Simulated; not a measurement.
# Cs4B2As4, a composed functional: a self-consistent calculation at fixed positions

Program: an electronic-structure code (development build), plane waves with its own PAW datasets. The cell is a known structure type with other elements put in, at an estimated volume, with no exact symmetry. It was generated, and needn't be a real material.

## Input

Lengths are in Å, energies in eV and positions fractional. Keys for the starting density, mixing and convergence are left out.

```yaml
crystal:
  lattice:
    - [0.004273, -0.00420231, 6.84930299]
    - [6.88280429, -3.68344786, 3.43120744]
    - [6.86935812, 3.66624981, -3.42260791]
  atoms:
    - { symbol: Cs, position: [0.367963, 0.980384, 0.702452] }
    - { symbol: Cs, position: [0.681627, 0.967068, 0.320954] }
    - { symbol: Cs, position: [0.18098, 0.709001, 0.043497] }
    - { symbol: Cs, position: [0.828909, 0.301595, 0.978289] }
    - { symbol: B, position: [0.255082, 0.501362, 0.532602] }
    - { symbol: B, position: [0.792631, 0.479439, 0.520571] }
    - { symbol: As, position: [0.337754, 0.767306, 0.432315] }
    - { symbol: As, position: [0.645218, 0.241979, 0.592633] }
    - { symbol: As, position: [0.187676, 0.436593, 0.735612] }
    - { symbol: As, position: [0.849741, 0.571808, 0.246716] }
kpoints:
  mp_grid: { grid: [4, 3, 3], shift: [0.0, 0.5, 0.0] }
magnetization:
  spin_polarized: false
scf:
  occupations: { method: methfessel_paxton, width: 0.0387 }
  lower_state_search: "off"
hamiltonian:
  pseudopotentials: { kind: paw }
  xc:
    exchange: { pbe: { weight: 1.0, kappa: 0.649, mu: 0.1901 } }
    correlation: pbe
basis:
  ecutwfc: 420
```

## Result

- Free energy: -42220.3937 eV per cell, -4222.0394 eV per atom (its zero depends on the PAW datasets)
- Energy extrapolated to zero smearing: -42220.3933 eV per cell
- Valence electrons: 102
- k-points at the start of the run: 19
- Spin: not polarised

Electrons near each atom are the smooth valence density's integral over a sphere (radii in Å: Cs 1.40, B 1.15, As 1.40). The spheres may overlap, only waves up to 11 Å⁻¹ are summed, and the values aren't ionic charges.

| Atom | Electrons |
|---|---|
| Cs 1 | 6.69 |
| Cs 2 | 6.69 |
| Cs 3 | 6.70 |
| Cs 4 | 6.70 |
| B 5 | 2.53 |
| B 6 | 2.17 |
| As 7 | 13.83 |
| As 8 | 13.82 |
| As 9 | 14.15 |
| As 10 | 13.83 |

Long-wave Fourier components of the smooth valence density, as its integral over the cell times exp(-iG·r), in electrons:

| h k l | d, Å | Re | Im |
|---|---|---|---|
| 0 1 1 | 6.876 | 23.0 | -1.71 |
| 0 1 0 | 6.486 | -18.3 | 2.70 |
| 0 0 1 | 6.472 | -21.4 | 2.05 |
| 1 1 0 | 6.134 | 1.06 | 2.93 |
| 1 0 -1 | 6.128 | 0.18 | 8.28 |
| 1 1 -1 | 5.013 | 6.91 | -4.57 |
| 1 0 0 | 5.006 | -2.79 | -1.48 |
| 1 2 0 | 4.056 | 25.3 | -4.21 |
| 1 -1 -1 | 4.049 | 22.1 | -0.76 |
| 1 1 1 | 4.046 | -19.6 | 0.81 |
| 1 0 -2 | 4.045 | -16.0 | -1.84 |
| 0 2 1 | 3.893 | -10.4 | -2.35 |
| 0 1 2 | 3.885 | -6.93 | 5.85 |
| 1 2 1 | 3.812 | 0.26 | 1.94 |

This state isn't known to be the ground state.
